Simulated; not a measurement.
# C2B4, a composed functional: a self-consistent calculation at fixed positions

Program: an electronic-structure code (development build), plane waves with its own PAW datasets. The cell is a known structure type with other elements put in, at an estimated volume. It was generated, and needn't be a real material.

## Input

Lengths are in Å, energies in eV and positions fractional. Keys for the starting density, mixing and convergence are left out.

```yaml
crystal:
  lattice:
    - [0.0, 2.848108, 0.0]
    - [2.848108, 0.0, 0.0]
    - [1.424054, 1.424054, -4.516343]
  atoms:
    - { symbol: C, position: [0.0, 0.0, 0.0] }
    - { symbol: C, position: [0.75, 0.25, 0.5] }
    - { symbol: B, position: [0.414, 0.414, 0.172] }
    - { symbol: B, position: [0.164, 0.664, 0.672] }
    - { symbol: B, position: [0.336, 0.836, 0.328] }
    - { symbol: B, position: [0.586, 0.586, 0.828] }
kpoints:
  mp_grid: { grid: [4, 4, 3], shift: [0, 0, 0] }
magnetization:
  spin_polarized: false
scf:
  occupations: { method: cold, width: 0.0714 }
hamiltonian:
  pseudopotentials: { kind: paw }
  xc:
    exchange: hjs_pbesol
    correlation: pbesol
    exx: { coeff: 0.19, omega: 0.275 }
basis:
  ecutwfc: 420
```

## Result

The hybrid ran on the mesh above. Its free energy and density were then corrected to a 7×7×4 mesh, by adding the change that a PBEsol run showed between the two meshes.

- Free energy: -1094.8296 eV per cell, -182.4716 eV per atom (its zero depends on the PAW datasets)
- Valence electrons: 20
- k-points at the start of the run: 17
- Spin: not polarised

Electrons near each atom are the smooth valence density's integral over a sphere (radii in Å: C 1.06, B 1.15). The spheres may overlap, only waves up to 11 Å⁻¹ are summed, and the values aren't ionic charges.

| Atom | Electrons |
|---|---|
| C 1 | 3.54 |
| C 2 | 3.54 |
| B 3 | 3.79 |
| B 4 | 3.79 |
| B 5 | 3.79 |
| B 6 | 3.79 |

Long-wave Fourier components of the smooth valence density, as its integral over the cell times exp(-iG·r), in electrons:

| h k l | d, Å | Re | Im |
|---|---|---|---|
| 0 1 0 | 2.716 | -0.16 | 0.16 |
| 0 1 1 | 2.716 | -0.16 | -0.16 |
| 1 0 0 | 2.716 | -0.16 | -0.16 |
| 1 0 1 | 2.716 | -0.16 | 0.16 |
| 0 0 2 | 2.258 | 1.20 | 0.00 |
| 0 1 2 | 2.069 | 1.32 | -1.32 |
| 0 1 -1 | 2.069 | 1.33 | 1.33 |
| 1 0 2 | 2.069 | 1.32 | 1.32 |
| 1 0 -1 | 2.069 | 1.33 | -1.33 |
| 1 1 0 | 1.839 | 2.64 | 0.00 |
| 1 1 2 | 1.839 | 2.63 | 0.00 |
| 1 -1 1 | 1.839 | 2.63 | 0.00 |
| 1 -1 -1 | 1.839 | 2.63 | 0.00 |
| 0 1 3 | 1.526 | 0.43 | 0.43 |

This state isn't known to be the ground state.
